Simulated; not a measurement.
# Pt10Re6, r2SCAN: a self-consistent calculation at fixed positions

Program: an electronic-structure code (development build), plane waves with its own PAW datasets. The cell is a slab in vacuum. It was generated, and needn't be a real material.

## Input

Lengths are in Å, energies in eV and positions fractional. Keys for the starting density, mixing and convergence are left out.

```yaml
crystal:
  lattice:
    - [8.886633, 0.0, 0.0]
    - [-2.806669, 6.489459, 0.0]
    - [0.0, 0.0, 20.8172391]
  atoms:
    - { symbol: Pt, position: [0.327521, 0.041019, 0.44073201] }
    - { symbol: Pt, position: [0.527837, 0.360788, 0.54279131] }
    - { symbol: Pt, position: [0.205884, 0.348342, 0.5017166] }
    - { symbol: Pt, position: [0.831497, 0.027753, 0.45284926] }
    - { symbol: Pt, position: [0.030611, 0.905458, 0.5406042] }
    - { symbol: Pt, position: [0.977855, 0.719225, 0.40831543] }
    - { symbol: Re, position: [0.969945, 0.18628, 0.57277274] }
    - { symbol: Re, position: [0.757842, 0.685098, 0.47169964] }
    - { symbol: Re, position: [0.190103, 0.675161, 0.50440496] }
    - { symbol: Re, position: [0.629376, 0.119871, 0.52023898] }
    - { symbol: Re, position: [0.446681, 0.414888, 0.42025721] }
    - { symbol: Re, position: [0.385189, 0.588308, 0.59168457] }
    - { symbol: Pt, position: [0.711443, 0.850195, 0.58225272] }
    - { symbol: Pt, position: [0.662012, 0.327949, 0.41184562] }
    - { symbol: Pt, position: [0.8978, 0.436776, 0.50782557] }
    - { symbol: Pt, position: [0.509672, 0.764683, 0.48035482] }
kpoints:
  mp_grid: { grid: [3, 3, 1], shift: [0.5, 0.0, 0.0] }
magnetization:
  spin_polarized: false
scf:
  occupations: { method: fermi_dirac, width: 0.0446 }
  lower_state_search: "off"
hamiltonian:
  pseudopotentials: { kind: paw }
  xc: r2scan
efield:
  axis: 3
  dipole_correction: true
basis:
  ecutwfc: 500
```

## Result

- Free energy: -190625.4165 eV per cell, -11914.0885 eV per atom (its zero depends on the PAW datasets)
- Energy extrapolated to zero smearing: -190625.3347 eV per cell
- Valence electrons: 270
- k-points at the start of the run: 5
- Spin: not polarised

Electrons near each atom are the smooth valence density's integral over a sphere (radii in Å: Pt 1.40, Re 1.40). The spheres may overlap, only waves up to 11 Å⁻¹ are summed, and the values aren't ionic charges.

| Atom | Electrons |
|---|---|
| Pt 1 | 16.89 |
| Pt 2 | 17.21 |
| Pt 3 | 17.29 |
| Pt 4 | 17.21 |
| Pt 5 | 17.10 |
| Pt 6 | 17.01 |
| Re 7 | 13.75 |
| Re 8 | 14.18 |
| Re 9 | 13.70 |
| Re 10 | 13.96 |
| Re 11 | 13.87 |
| Re 12 | 13.41 |
| Pt 13 | 17.07 |
| Pt 14 | 17.23 |
| Pt 15 | 17.31 |
| Pt 16 | 17.35 |

Long-wave Fourier components of the smooth valence density, as its integral over the cell times exp(-iG·r), in electrons:

| h k l | d, Å | Re | Im |
|---|---|---|---|
| 0 0 1 | 20.817 | -249 | -6.69 |
| 0 0 2 | 10.409 | 194 | 10.8 |
| 1 0 0 | 8.156 | -8.02 | 27.2 |
| 1 0 1 | 7.594 | 9.03 | -22.1 |
| 1 0 -1 | 7.594 | 4.00 | -26.0 |
| 0 0 3 | 6.939 | -122 | -10.9 |
| 0 1 0 | 6.489 | -7.92 | 4.00 |
| 1 -1 0 | 6.485 | 21.1 | -0.14 |
| 1 0 2 | 6.420 | -6.41 | 11.1 |
| 1 0 -2 | 6.420 | 1.29 | 20.2 |
| 0 1 1 | 6.195 | 3.86 | 0.04 |
| 0 1 -1 | 6.195 | 9.54 | -6.23 |
| 1 -1 1 | 6.192 | -46.7 | 5.77 |
| 1 -1 -1 | 6.192 | 11.1 | -8.21 |

This state isn't known to be the ground state.
